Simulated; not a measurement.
# O10Ge4Ca2, a composed functional: a self-consistent calculation at fixed positions

Program: an electronic-structure code (development build), plane waves with its own PAW datasets. The cell is strained, with displaced atoms. It was generated, and needn't be a real material.

## Input

Lengths are in Å, energies in eV and positions fractional. Keys for the starting density, mixing and convergence are left out.

```yaml
crystal:
  lattice:
    - [5.440087, -0.00749, 0.016713]
    - [-1.608986, 5.299853, 0.001847]
    - [-1.415462, -2.269962, 6.29063]
  atoms:
    - { symbol: O, position: [0.080303, 0.663463, 0.376894] }
    - { symbol: Ge, position: [0.984961, 0.009943, 0.010402] }
    - { symbol: Ge, position: [0.730201, 0.299749, 0.768258] }
    - { symbol: O, position: [0.286842, 0.859667, 0.096402] }
    - { symbol: O, position: [0.25697, 0.353068, 0.07363] }
    - { symbol: Ca, position: [0.362243, 0.67833, 0.730982] }
    - { symbol: O, position: [0.663655, 0.106894, 0.895462] }
    - { symbol: Ge, position: [0.96709, 0.987215, 0.482415] }
    - { symbol: Ca, position: [0.693556, 0.335117, 0.28417] }
    - { symbol: O, position: [0.654568, 0.774401, 0.453505] }
    - { symbol: O, position: [0.392437, 0.234899, 0.569882] }
    - { symbol: O, position: [0.915978, 0.061347, 0.264199] }
    - { symbol: O, position: [0.728993, 0.64391, 0.924479] }
    - { symbol: Ge, position: [0.312376, 0.6556, 0.24163] }
    - { symbol: O, position: [0.04963, 0.877841, 0.723853] }
    - { symbol: O, position: [0.92976, 0.293756, 0.616203] }
kpoints:
  mp_grid: { grid: [4, 4, 3], shift: [0.5, 0.5, 0.5] }
magnetization:
  spin_polarized: false
scf:
  occupations: { method: methfessel_paxton, width: 0.1341 }
  lower_state_search: "off"
hamiltonian:
  pseudopotentials: { kind: paw }
  xc: { exchange: pbe, correlation: vwn5 }
basis:
  ecutwfc: 420
```

## Result

- Free energy: -26757.2413 eV per cell, -1672.3276 eV per atom (its zero depends on the PAW datasets)
- Energy extrapolated to zero smearing: -26757.2413 eV per cell
- Valence electrons: 136
- k-points at the start of the run: 24
- Spin: not polarised

Electrons near each atom are the smooth valence density's integral over a sphere (radii in Å: O 0.95, Ge 1.40, Ca 1.40). The spheres may overlap, only waves up to 11 Å⁻¹ are summed, and the values aren't ionic charges.

| Atom | Electrons |
|---|---|
| O 1 | 5.88 |
| Ge 2 | 13.80 |
| Ge 3 | 15.44 |
| O 4 | 5.84 |
| O 5 | 5.88 |
| Ca 6 | 8.61 |
| O 7 | 6.01 |
| Ge 8 | 15.32 |
| Ca 9 | 8.64 |
| O 10 | 5.88 |
| O 11 | 5.70 |
| O 12 | 6.02 |
| O 13 | 5.74 |
| Ge 14 | 15.24 |
| O 15 | 5.73 |
| O 16 | 5.99 |

Long-wave Fourier components of the smooth valence density, as its integral over the cell times exp(-iG·r), in electrons:

| h k l | d, Å | Re | Im |
|---|---|---|---|
| 0 0 1 | 6.298 | -1.75 | -1.15 |
| 0 1 0 | 4.985 | 13.1 | 1.09 |
| 1 0 0 | 4.961 | 16.7 | 6.67 |
| 0 1 -1 | 4.773 | -11.2 | -2.83 |
| 1 0 -1 | 4.636 | 11.2 | 0.02 |
| 1 -1 0 | 4.409 | 2.10 | 8.41 |
| 1 -1 1 | 3.666 | 8.28 | -3.48 |
| 1 -1 -1 | 3.560 | -10.6 | 4.12 |
| 1 0 1 | 3.427 | -19.1 | -5.38 |
| 0 1 1 | 3.390 | 13.3 | 0.51 |
| 1 1 -1 | 3.251 | -3.19 | -0.49 |
| 0 1 -2 | 3.195 | 31.5 | 0.79 |
| 0 0 2 | 3.149 | -4.40 | 1.63 |
| 1 0 -2 | 3.118 | 38.8 | 1.76 |

This state isn't known to be the ground state.
